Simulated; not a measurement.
# ZrSe5, a composed functional: a self-consistent calculation at fixed positions

Program: an electronic-structure code (development build), plane waves with its own PAW datasets. The cell is a known structure type with other elements put in, at an estimated volume. It was generated, and needn't be a real material.

## Input

Lengths are in Å, energies in eV and positions fractional. Keys for the starting density, mixing and convergence are left out.

```yaml
crystal:
  lattice:
    - [0.0, 4.237221, 4.237221]
    - [4.237221, 0.0, 4.237221]
    - [4.237221, 4.237221, 0.0]
  atoms:
    - { symbol: Zr, position: [0.0, 0.0, 0.0] }
    - { symbol: Se, position: [0.25, 0.25, 0.25] }
    - { symbol: Se, position: [0.625, 0.625, 0.625] }
    - { symbol: Se, position: [0.125, 0.625, 0.625] }
    - { symbol: Se, position: [0.625, 0.625, 0.125] }
    - { symbol: Se, position: [0.625, 0.125, 0.625] }
kpoints:
  mp_grid: { grid: [2, 2, 2], shift: [0, 0, 0] }
magnetization:
  spin_polarized: false
scf:
  occupations: { method: methfessel_paxton, width: 0.0221 }
hamiltonian:
  pseudopotentials: { kind: paw }
  xc: { preset: r2scan0, exx: 0.166 }
basis:
  ecutwfc: 500
```

## Result

The hybrid ran on the mesh above. Its free energy and density were then corrected to a 4×4×4 mesh, by adding the change that an r2SCAN run showed between the two meshes.

- Free energy: -31578.6224 eV per cell, -5263.1037 eV per atom (its zero depends on the PAW datasets)
- Valence electrons: 92
- k-points at the start of the run: 3
- Spin: not polarised

Electrons near each atom are the smooth valence density's integral over a sphere (radii in Å: Zr 1.40, Se 1.40). The spheres may overlap, only waves up to 11 Å⁻¹ are summed, and the values aren't ionic charges.

| Atom | Electrons |
|---|---|
| Zr 1 | 9.35 |
| Se 2 | 14.72 |
| Se 3 | 14.67 |
| Se 4 | 14.67 |
| Se 5 | 14.67 |
| Se 6 | 14.67 |

Long-wave Fourier components of the smooth valence density, as its integral over the cell times exp(-iG·r), in electrons:

| h k l | d, Å | Re | Im |
|---|---|---|---|
| 0 0 1 | 4.893 | -10.6 | 5.43 |
| 0 1 0 | 4.893 | -10.6 | 5.43 |
| 1 0 0 | 4.893 | -10.6 | 5.43 |
| 1 1 1 | 4.893 | -10.6 | -5.43 |
| 0 1 1 | 4.237 | -5.35 | 0.00 |
| 1 0 1 | 4.237 | -5.35 | 0.00 |
| 1 1 0 | 4.237 | -5.35 | 0.00 |
| 1 2 1 | 2.996 | 16.3 | 0.00 |
| 2 1 1 | 2.996 | 16.3 | 0.00 |
| 0 1 -1 | 2.996 | 16.3 | 0.00 |
| 1 0 -1 | 2.996 | 16.3 | 0.00 |
| 1 1 2 | 2.996 | 16.3 | 0.00 |
| 1 -1 0 | 2.996 | 16.3 | 0.00 |
| 0 1 2 | 2.555 | 18.4 | 23.3 |

This state isn't known to be the ground state.
